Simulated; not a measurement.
# B4COCl6, r2SCAN: a self-consistent calculation at fixed positions

Program: an electronic-structure code (development build), plane waves with its own PAW datasets. The cell is strained, with displaced atoms. It was generated, and needn't be a real material.

## Input

Lengths are in Å, energies in eV and positions fractional. Keys for the starting density, mixing and convergence are left out.

```yaml
crystal:
  lattice:
    - [5.584187, 3.225415, 2.719929]
    - [-5.499144, 3.323338, 2.407788]
    - [0.127325, -6.578857, 2.602177]
  atoms:
    - { symbol: B, position: [0.282181, 0.273872, 0.264472] }
    - { symbol: B, position: [0.316735, 0.302219, 0.075541] }
    - { symbol: B, position: [0.049255, 0.304111, 0.303547] }
    - { symbol: B, position: [0.310119, 0.076441, 0.323313] }
    - { symbol: C, position: [0.50618, 0.499522, 0.503454] }
    - { symbol: O, position: [0.650389, 0.655644, 0.643979] }
    - { symbol: Cl, position: [0.107992, 0.128509, 0.794111] }
    - { symbol: Cl, position: [0.795729, 0.123702, 0.121398] }
    - { symbol: Cl, position: [0.120485, 0.808489, 0.129758] }
    - { symbol: Cl, position: [0.541178, 0.543009, 0.083539] }
    - { symbol: Cl, position: [0.079584, 0.539102, 0.545155] }
    - { symbol: Cl, position: [0.543259, 0.077083, 0.532115] }
kpoints:
  mp_grid: { grid: [3, 3, 3], shift: [0.0, 0.0, 0.0] }
magnetization:
  spin_polarized: false
scf:
  occupations: { method: tetrahedron }
  lower_state_search: "off"
hamiltonian:
  pseudopotentials: { kind: paw }
  xc: r2scan
basis:
  ecutwfc: 500
```

## Result

- Free energy: -7952.7795 eV per cell, -662.7316 eV per atom (its zero depends on the PAW datasets)
- Valence electrons: 64
- k-points at the start of the run: 14
- Spin: not polarised

Electrons near each atom are the smooth valence density's integral over a sphere (radii in Å: B 1.15, C 1.06, O 0.95, Cl 1.28). The spheres may overlap, only waves up to 11 Å⁻¹ are summed, and the values aren't ionic charges.

| Atom | Electrons |
|---|---|
| B 1 | 3.72 |
| B 2 | 3.18 |
| B 3 | 3.26 |
| B 4 | 3.29 |
| C 5 | 4.79 |
| O 6 | 5.98 |
| Cl 7 | 6.29 |
| Cl 8 | 6.41 |
| Cl 9 | 6.38 |
| Cl 10 | 6.24 |
| Cl 11 | 6.29 |
| Cl 12 | 6.26 |

Long-wave Fourier components of the smooth valence density, as its integral over the cell times exp(-iG·r), in electrons:

| h k l | d, Å | Re | Im |
|---|---|---|---|
| 1 0 0 | 6.147 | -2.30 | -4.80 |
| 0 0 1 | 6.098 | -3.09 | -6.29 |
| 0 1 0 | 5.898 | -2.04 | -5.94 |
| 0 1 -1 | 5.691 | 8.68 | 0.03 |
| 1 0 -1 | 5.606 | 8.85 | -0.95 |
| 1 -1 0 | 5.535 | 8.87 | 0.48 |
| 1 -1 1 | 4.214 | 6.31 | 3.98 |
| 1 1 -1 | 4.139 | 7.61 | 4.23 |
| 1 -1 -1 | 3.992 | 8.44 | -3.62 |
| 1 0 1 | 3.654 | 1.22 | -0.77 |
| 1 1 0 | 3.586 | 1.31 | -1.81 |
| 0 1 1 | 3.526 | 0.95 | -2.22 |
| 0 1 -2 | 3.395 | -14.0 | -1.55 |
| 2 -1 0 | 3.343 | -14.0 | 1.57 |

This state isn't known to be the ground state.
